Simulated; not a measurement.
# Tm2Sb2, r2SCAN: a self-consistent calculation at fixed positions

Program: an electronic-structure code (development build), plane waves with its own PAW datasets. The cell is a known structure type with other elements put in, at an estimated volume. It was generated, and needn't be a real material.

## Input

Lengths are in Å, energies in eV and positions fractional. Keys for the starting density, mixing and convergence are left out.

```yaml
crystal:
  lattice:
    - [3.06352385, 3.06352385, 0.0]
    - [-3.06352385, 3.06352385, 0.0]
    - [0.0, 0.0, 6.1270477]
  atoms:
    - { symbol: Tm, position: [0.0, 0.0, 0.0], spin: 2.0 }
    - { symbol: Tm, position: [0.5, 0.5, 0.5], spin: -2.0 }
    - { symbol: Sb, position: [0.0, 0.0, 0.5] }
    - { symbol: Sb, position: [0.5, 0.5, 0.0] }
kpoints:
  mp_grid: { grid: [4, 4, 3], shift: [0.5, 0.5, 0.0] }
magnetization:
  spin_polarized: true
scf:
  occupations: { method: fermi_dirac, width: 0.0314 }
hamiltonian:
  pseudopotentials: { kind: paw }
  xc: r2scan
basis:
  ecutwfc: 500
```

## Result

- Free energy: -38848.8914 eV per cell, -9712.2229 eV per atom (its zero depends on the PAW datasets)
- Energy extrapolated to zero smearing: -38848.8808 eV per cell
- Valence electrons: 76
- k-points at the start of the run: 24 (the crystal's symmetry wasn't imposed)
- Spin: collinear
- Total spin moment of the cell: about 0.0 μB

Electrons near each atom are the smooth valence density's integral over a sphere (radii in Å: Tm 1.40, Sb 1.40). The spheres may overlap, only waves up to 11 Å⁻¹ are summed, and the values aren't ionic charges. The spin moments are the program's own, from other spheres that don't overlap.

| Atom | Electrons | Spin moment, μB |
|---|---|---|
| Tm 1 | 20.69 | 1.74 |
| Tm 2 | 20.69 | -1.74 |
| Sb 3 | 13.28 | 0.00 |
| Sb 4 | 13.28 | 0.00 |

Long-wave Fourier components of the smooth valence density, as its integral over the cell times exp(-iG·r), in electrons:

| h k l | d, Å | Re | Im |
|---|---|---|---|
| 0 1 1 | 3.538 | 13.7 | 0.00 |
| 0 1 -1 | 3.538 | 13.7 | 0.00 |
| 1 0 1 | 3.538 | 13.7 | 0.00 |
| 1 0 -1 | 3.538 | 13.7 | 0.00 |
| 0 0 2 | 3.063 | 49.7 | 0.00 |
| 1 1 0 | 3.063 | 49.8 | 0.00 |
| 1 -1 0 | 3.063 | 49.8 | 0.00 |
| 0 2 0 | 2.166 | 37.6 | 0.00 |
| 2 0 0 | 2.166 | 37.6 | 0.00 |
| 1 1 2 | 2.166 | 37.6 | 0.00 |
| 1 1 -2 | 2.166 | 37.6 | 0.00 |
| 1 -1 2 | 2.166 | 37.6 | 0.00 |
| 1 -1 -2 | 2.166 | 37.6 | 0.00 |
| 1 2 1 | 1.847 | 10.9 | 0.00 |

This state isn't known to be the ground state. An open f shell has many self-consistent states, and a run often ends in a higher one.
